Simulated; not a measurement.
# Ga9Ni3Tm3, PBE: a self-consistent calculation at fixed positions

Program: an electronic-structure code (development build), plane waves with its own PAW datasets. The cell is a known structure type with other elements put in, then strained and with its atoms displaced. It was generated, and needn't be a real material.

## Input

Lengths are in Å, energies in eV and positions fractional. Keys for the starting density, mixing and convergence are left out.

```yaml
crystal:
  lattice:
    - [6.212845, -0.025711, 0.084204]
    - [-0.025711, 6.572392, 0.10412]
    - [0.084204, 0.10412, 6.153196]
  atoms:
    - { symbol: Ga, position: [0.516372, 0.47928, 0.482437] }
    - { symbol: Ga, position: [0.232786, 0.199386, 0.210483] }
    - { symbol: Ga, position: [0.795052, 0.192359, 0.205161] }
    - { symbol: Ga, position: [0.796323, 0.771055, 0.216956] }
    - { symbol: Ga, position: [0.223611, 0.805537, 0.203735] }
    - { symbol: Ga, position: [0.197091, 0.80261, 0.805403] }
    - { symbol: Ga, position: [0.784877, 0.79996, 0.789237] }
    - { symbol: Ga, position: [0.78527, 0.207583, 0.786662] }
    - { symbol: Ga, position: [0.207047, 0.236335, 0.780142] }
    - { symbol: Ni, position: [0.485688, 0.003187, 0.986454] }
    - { symbol: Ni, position: [0.003151, 0.495708, 0.988115] }
    - { symbol: Ni, position: [0.002411, 0.001257, 0.540556] }
    - { symbol: Tm, position: [0.013089, 0.508607, 0.452154] }
    - { symbol: Tm, position: [0.487932, 0.99389, 0.497165] }
    - { symbol: Tm, position: [0.4818, 0.486199, 0.985215] }
kpoints:
  mp_grid: { grid: [3, 3, 3], shift: [0.5, 0.5, 0.0] }
magnetization:
  spin_polarized: false
scf:
  occupations: { method: fermi_dirac }
  lower_state_search: "off"
hamiltonian:
  pseudopotentials: { kind: paw }
  xc: pbe
basis:
  ecutwfc: 420
```

## Result

- Free energy: -90306.6395 eV per cell, -6020.4426 eV per atom (its zero depends on the PAW datasets)
- Energy extrapolated to zero smearing: -90306.0444 eV per cell
- Valence electrons: 240
- k-points at the start of the run: 14
- Spin: not polarised

Electrons near each atom are the smooth valence density's integral over a sphere (radii in Å: Ga 1.40, Ni 1.38, Tm 1.40). The spheres may overlap, only waves up to 11 Å⁻¹ are summed, and the values aren't ionic charges.

| Atom | Electrons |
|---|---|
| Ga 1 | 11.88 |
| Ga 2 | 12.27 |
| Ga 3 | 12.14 |
| Ga 4 | 12.14 |
| Ga 5 | 12.32 |
| Ga 6 | 12.30 |
| Ga 7 | 12.25 |
| Ga 8 | 12.27 |
| Ga 9 | 12.25 |
| Ni 10 | 17.79 |
| Ni 11 | 17.66 |
| Ni 12 | 17.75 |
| Tm 13 | 21.03 |
| Tm 14 | 21.05 |
| Tm 15 | 21.02 |

Long-wave Fourier components of the smooth valence density, as its integral over the cell times exp(-iG·r), in electrons:

| h k l | d, Å | Re | Im |
|---|---|---|---|
| 0 1 0 | 6.569 | 9.51 | -2.56 |
| 1 0 0 | 6.211 | 6.54 | -6.77 |
| 0 0 1 | 6.149 | 9.38 | 1.03 |
| 0 1 1 | 4.565 | -16.2 | 5.99 |
| 1 -1 0 | 4.533 | -17.6 | -4.65 |
| 1 1 0 | 4.494 | -20.1 | 4.04 |
| 1 0 1 | 4.431 | -18.4 | -3.01 |
| 0 1 -1 | 4.417 | -20.2 | -8.35 |
| 1 0 -1 | 4.311 | -15.9 | -2.91 |
| 1 1 1 | 3.704 | -1.94 | 10.1 |
| 1 -1 -1 | 3.653 | 1.38 | -6.51 |
| 1 -1 1 | 3.644 | -6.79 | 8.74 |
| 1 1 -1 | 3.557 | 2.56 | -5.24 |
| 0 2 0 | 3.285 | 37.0 | 6.40 |

This state isn't known to be the ground state.
